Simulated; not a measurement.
# SbP2Zn2, PBEsol: a self-consistent calculation at fixed positions

Program: an electronic-structure code (development build), plane waves with its own PAW datasets. The cell is a known structure type with other elements put in, then strained and with its atoms displaced. It was generated, and needn't be a real material.

## Input

Lengths are in Å, energies in eV and positions fractional. Keys for the starting density, mixing and convergence are left out.

```yaml
crystal:
  lattice:
    - [-0.05152, 3.830429, -0.049218]
    - [3.925931, -0.05152, 0.015029]
    - [1.919171, 1.948518, -4.739695]
  atoms:
    - { symbol: Sb, position: [0.935191, 0.951674, 0.030028] }
    - { symbol: P, position: [0.33399, 0.376007, 0.295287] }
    - { symbol: P, position: [0.614021, 0.673955, 0.822145] }
    - { symbol: Zn, position: [0.774186, 0.272839, 0.56758] }
    - { symbol: Zn, position: [0.212696, 0.740155, 0.562121] }
kpoints:
  mp_grid: { grid: [5, 5, 4], shift: [0.0, 0.0, 0.0] }
magnetization:
  spin_polarized: false
scf:
  occupations: { method: tetrahedron }
  lower_state_search: "off"
hamiltonian:
  pseudopotentials: { kind: paw }
  xc: pbesol
basis:
  ecutwfc: 420
```

## Result

- Free energy: -14446.0478 eV per cell, -2889.2096 eV per atom (its zero depends on the PAW datasets)
- Valence electrons: 49
- k-points at the start of the run: 51
- Spin: not polarised

Electrons near each atom are the smooth valence density's integral over a sphere (radii in Å: Sb 1.40, P 1.39, Zn 1.40). The spheres may overlap, only waves up to 11 Å⁻¹ are summed, and the values aren't ionic charges.

| Atom | Electrons |
|---|---|
| Sb 1 | 13.31 |
| P 2 | 5.15 |
| P 3 | 5.29 |
| Zn 4 | 12.18 |
| Zn 5 | 12.05 |

Long-wave Fourier components of the smooth valence density, as its integral over the cell times exp(-iG·r), in electrons:

| h k l | d, Å | Re | Im |
|---|---|---|---|
| 0 0 1 | 4.721 | -6.63 | 5.65 |
| 0 1 0 | 3.633 | 4.94 | 3.57 |
| 0 1 1 | 3.615 | 8.44 | 2.34 |
| 1 0 1 | 3.579 | 2.35 | 4.40 |
| 1 0 0 | 3.517 | 9.73 | 3.60 |
| 1 -1 0 | 2.777 | -4.96 | 0.50 |
| 1 1 1 | 2.705 | -4.40 | 9.02 |
| 0 1 -1 | 2.464 | 9.27 | 4.30 |
| 1 0 2 | 2.462 | 10.7 | -2.74 |
| 0 1 2 | 2.447 | 6.61 | 0.23 |
| 1 -1 1 | 2.419 | 21.1 | -5.30 |
| 1 0 -1 | 2.402 | 4.80 | 3.62 |
| 1 -1 -1 | 2.370 | 19.7 | 8.94 |
| 0 0 2 | 2.361 | 15.2 | -11.9 |

This state isn't known to be the ground state.
